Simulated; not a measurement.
# Se4CrNb2, r2SCAN: a self-consistent calculation at fixed positions

Program: an electronic-structure code (development build), plane waves with its own PAW datasets. The cell is strained, with displaced atoms. It was generated, and needn't be a real material.

## Input

Lengths are in Å, energies in eV and positions fractional. Keys for the starting density, mixing and convergence are left out.

```yaml
crystal:
  lattice:
    - [-0.022037, 3.417941, -0.074253]
    - [3.740851, -1.851338, 5.514141]
    - [3.108697, 0.097958, -5.661393]
  atoms:
    - { symbol: Se, position: [0.622115, 0.281184, 0.982416] }
    - { symbol: Se, position: [0.351271, 0.724677, 0.025228] }
    - { symbol: Cr, position: [0.004069, 0.991507, 0.985762] }
    - { symbol: Se, position: [0.905258, 0.80479, 0.557632] }
    - { symbol: Se, position: [0.103545, 0.220473, 0.465993] }
    - { symbol: Nb, position: [0.275505, 0.512046, 0.306682] }
    - { symbol: Nb, position: [0.73825, 0.467822, 0.658294] }
kpoints:
  mp_grid: { grid: [6, 3, 3], shift: [0.0, 0.5, 0.0] }
magnetization:
  spin_polarized: false
scf:
  occupations: { method: fermi_dirac }
  lower_state_search: "off"
hamiltonian:
  pseudopotentials: { kind: paw }
  xc: r2scan
basis:
  ecutwfc: 500
```

## Result

- Free energy: -34426.3103 eV per cell, -4918.0443 eV per atom (its zero depends on the PAW datasets)
- Energy extrapolated to zero smearing: -34426.2250 eV per cell
- Valence electrons: 104
- k-points at the start of the run: 28
- Spin: not polarised

Electrons near each atom are the smooth valence density's integral over a sphere (radii in Å: Se 1.40, Cr 1.40, Nb 1.40). The spheres may overlap, only waves up to 11 Å⁻¹ are summed, and the values aren't ionic charges.

| Atom | Electrons |
|---|---|
| Se 1 | 15.30 |
| Se 2 | 15.21 |
| Cr 3 | 13.31 |
| Se 4 | 15.34 |
| Se 5 | 15.61 |
| Nb 6 | 11.55 |
| Nb 7 | 11.68 |

Long-wave Fourier components of the smooth valence density, as the integral over the cell of the density times exp(-iG·r), in electrons:

| h k l | d, Å | Re | Im |
|---|---|---|---|
| 0 1 0 | 5.903 | -6.41 | -1.17 |
| 0 0 1 | 5.756 | 3.67 | 1.39 |
| 0 1 -1 | 5.572 | 11.0 | -0.81 |
| 0 1 1 | 3.419 | 5.55 | 4.91 |
| 1 -1 0 | 3.310 | 13.1 | -1.32 |
| 0 2 -1 | 3.304 | 8.99 | -1.52 |
| 1 0 0 | 3.253 | 11.6 | -1.95 |
| 0 1 -2 | 3.226 | 2.92 | -3.64 |
| 1 -1 1 | 3.060 | -1.75 | -0.47 |
| 1 0 -1 | 2.979 | -3.47 | -4.95 |
| 0 2 0 | 2.952 | -16.7 | 6.40 |
| 0 0 2 | 2.878 | 39.5 | -3.66 |
| 0 2 -2 | 2.786 | -38.4 | 0.28 |
| 1 -2 1 | 2.728 | 29.5 | 2.90 |

This state isn't known to be the ground state. Spin polarisation was switched off, and a magnetic state may lie much lower.
